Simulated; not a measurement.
# CCl2, HSE06: a self-consistent calculation at fixed positions

Program: an electronic-structure code (development build), plane waves with its own PAW datasets. The system is an isolated atom, molecule or cluster in a periodic box.

## Input

Lengths are in Å, energies in eV and positions fractional. Keys for the starting density, mixing and convergence are left out.

```yaml
crystal:
  lattice:
    - [9.207656, 0.0, 0.0]
    - [0.0, 8.568936, 0.0]
    - [0.0, 0.0, 8.178764]
  atoms:
    - { symbol: C, position: [0.476803857, 0.492691301, 0.432094884] }
    - { symbol: Cl, position: [0.616188745, 0.412420152, 0.518706085] }
    - { symbol: Cl, position: [0.383811255, 0.587579848, 0.567905116] }
kpoints:
  mp_grid: { grid: [1, 1, 1], shift: [0, 0, 0] }
magnetization:
  spin_polarized: false
scf:
  occupations: { method: gaussian, width: 0.0119 }
hamiltonian:
  pseudopotentials: { kind: paw }
  xc: hse06
basis:
  ecutwfc: 420
```

## Result

- Free energy: -2408.4183 eV per cell, -802.8061 eV per atom (its zero depends on the PAW datasets)
- Valence electrons: 18
- k-points at the start of the run: 1
- Spin: not polarised

Electrons near each atom are the smooth valence density's integral over a sphere (radii in Å: C 1.06, Cl 1.28). The spheres may overlap, only waves up to 11 Å⁻¹ are summed, and the values aren't ionic charges.

| Atom | Electrons |
|---|---|
| C 1 | 4.09 |
| Cl 2 | 6.52 |
| Cl 3 | 6.52 |

Long-wave Fourier components of the smooth valence density, as its integral over the cell times exp(-iG·r), in electrons:

| h k l | d, Å | Re | Im |
|---|---|---|---|
| 1 0 0 | 9.208 | -13.4 | -0.58 |
| 0 1 0 | 8.569 | -14.6 | -0.18 |
| 0 0 1 | 8.179 | -15.3 | 1.67 |
| 1 1 0 | 6.273 | 15.1 | 0.71 |
| 1 -1 0 | 6.273 | 6.93 | 0.36 |
| 1 0 1 | 6.115 | 12.2 | -0.65 |
| 1 0 -1 | 6.115 | 10.4 | 0.97 |
| 0 1 1 | 5.916 | 11.4 | -0.71 |
| 0 1 -1 | 5.916 | 13.4 | 1.47 |
| 1 1 1 | 4.977 | -12.8 | 0.87 |
| 1 1 -1 | 4.977 | -12.9 | -1.87 |
| 1 -1 1 | 4.977 | -7.11 | -0.40 |
| 1 -1 -1 | 4.977 | -4.40 | 0.66 |
| 2 0 0 | 4.604 | 4.17 | 0.91 |

This state isn't known to be the ground state.
